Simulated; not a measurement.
# Pd3Ti3Sn3, r2SCAN: a self-consistent calculation at fixed positions

Program: an electronic-structure code (development build), plane waves with its own PAW datasets. The cell is a known structure type with other elements put in, at an estimated volume. It was generated, and needn't be a real material.

## Input

Lengths are in Å, energies in eV and positions fractional. Keys for the starting density, mixing and convergence are left out.

```yaml
crystal:
  lattice:
    - [6.890208, 0.0, 0.0]
    - [-3.445104, 5.9671, 0.0]
    - [0.0, 0.0, 3.860729]
  atoms:
    - { symbol: Pd, position: [0.2585, 0.0, 0.5] }
    - { symbol: Pd, position: [0.7415, 0.7415, 0.5] }
    - { symbol: Pd, position: [0.0, 0.2585, 0.5] }
    - { symbol: Ti, position: [0.5863, 0.0, 0.0] }
    - { symbol: Ti, position: [0.4137, 0.4137, 0.0] }
    - { symbol: Ti, position: [0.0, 0.5863, 0.0] }
    - { symbol: Sn, position: [0.33333, 0.66667, 0.5] }
    - { symbol: Sn, position: [0.66667, 0.33333, 0.5] }
    - { symbol: Sn, position: [0.0, 0.0, 0.0] }
kpoints:
  mp_grid: { grid: [3, 3, 5], shift: [0.0, 0.0, 0.5] }
magnetization:
  spin_polarized: false
scf:
  occupations: { method: fermi_dirac }
  lower_state_search: "off"
hamiltonian:
  pseudopotentials: { kind: paw }
  xc: r2scan
basis:
  ecutwfc: 500
```

## Result

- Free energy: -46590.3693 eV per cell, -5176.7077 eV per atom (its zero depends on the PAW datasets)
- Energy extrapolated to zero smearing: -46590.2774 eV per cell
- Valence electrons: 132
- k-points at the start of the run: 9
- Spin: not polarised

Electrons near each atom are the smooth valence density's integral over a sphere (radii in Å: Pd 1.40, Ti 1.40, Sn 1.40). The spheres may overlap, only waves up to 11 Å⁻¹ are summed, and the values aren't ionic charges.

| Atom | Electrons |
|---|---|
| Pd 1 | 17.54 |
| Pd 2 | 17.54 |
| Pd 3 | 17.54 |
| Ti 4 | 10.70 |
| Ti 5 | 10.70 |
| Ti 6 | 10.70 |
| Sn 7 | 12.70 |
| Sn 8 | 12.70 |
| Sn 9 | 12.65 |

Long-wave Fourier components of the smooth valence density, as the integral over the cell of the density times exp(-iG·r), in electrons:

| h k l | d, Å | Re | Im |
|---|---|---|---|
| 0 1 0 | 5.967 | 6.93 | 0.00 |
| 1 0 0 | 5.967 | 6.93 | 0.00 |
| 1 -1 0 | 5.967 | 6.93 | 0.00 |
| 0 0 1 | 3.861 | -25.2 | 0.00 |
| 1 1 0 | 3.445 | 3.20 | -11.8 |
| 1 -2 0 | 3.445 | 3.20 | -11.8 |
| 2 -1 0 | 3.445 | 3.20 | 11.8 |
| 0 1 1 | 3.241 | 0.93 | 0.00 |
| 0 1 -1 | 3.241 | 0.93 | 0.00 |
| 1 0 1 | 3.241 | 0.93 | 0.00 |
| 1 0 -1 | 3.241 | 0.93 | 0.00 |
| 1 -1 1 | 3.241 | 0.93 | 0.00 |
| 1 -1 -1 | 3.241 | 0.93 | 0.00 |
| 0 2 0 | 2.983 | 2.31 | 0.00 |

This state isn't known to be the ground state.
